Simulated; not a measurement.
# GaNi, r2SCAN: a self-consistent calculation at fixed positions

Program: an electronic-structure code (development build), plane waves with its own PAW datasets. The cell is a known structure type with other elements put in, at an estimated volume. It was generated, and needn't be a real material.

## Input

Lengths are in Å, energies in eV and positions fractional. Keys for the starting density, mixing and convergence are left out.

```yaml
crystal:
  lattice:
    - [2.906672, 0.0, 0.0]
    - [0.0, 2.906672, 0.0]
    - [0.0, 0.0, 2.906672]
  atoms:
    - { symbol: Ga, position: [0.5, 0.5, 0.5] }
    - { symbol: Ni, position: [0.0, 0.0, 0.0] }
kpoints:
  mp_grid: { grid: [6, 6, 6], shift: [0.0, 0.0, 0.0] }
magnetization:
  spin_polarized: false
scf:
  occupations: { method: fermi_dirac }
  lower_state_search: "off"
hamiltonian:
  pseudopotentials: { kind: paw }
  xc: r2scan
basis:
  ecutwfc: 500
```

## Result

- Free energy: -9636.2630 eV per cell, -4818.1315 eV per atom (its zero depends on the PAW datasets)
- Energy extrapolated to zero smearing: -9636.2437 eV per cell
- Valence electrons: 31
- k-points at the start of the run: 20
- Spin: not polarised

Electrons near each atom are the smooth valence density's integral over a sphere (radii in Å: Ga 1.40, Ni 1.38). The spheres may overlap, only waves up to 11 Å⁻¹ are summed, and the values aren't ionic charges.

| Atom | Electrons |
|---|---|
| Ga 1 | 12.19 |
| Ni 2 | 17.75 |

Long-wave Fourier components of the smooth valence density, as its integral over the cell times exp(-iG·r), in electrons:

| h k l | d, Å | Re | Im |
|---|---|---|---|
| 0 0 1 | 2.907 | 4.53 | 0.00 |
| 0 1 0 | 2.907 | 4.53 | 0.00 |
| 1 0 0 | 2.907 | 4.53 | 0.00 |
| 0 1 1 | 2.055 | 17.8 | 0.00 |
| 0 1 -1 | 2.055 | 17.8 | 0.00 |
| 1 0 1 | 2.055 | 17.8 | 0.00 |
| 1 0 -1 | 2.055 | 17.8 | 0.00 |
| 1 1 0 | 2.055 | 17.8 | 0.00 |
| 1 -1 0 | 2.055 | 17.8 | 0.00 |
| 1 1 1 | 1.678 | 2.93 | 0.00 |
| 1 1 -1 | 1.678 | 2.93 | 0.00 |
| 1 -1 1 | 1.678 | 2.93 | 0.00 |
| 1 -1 -1 | 1.678 | 2.93 | 0.00 |
| 0 0 2 | 1.453 | 12.8 | 0.00 |

This state isn't known to be the ground state.
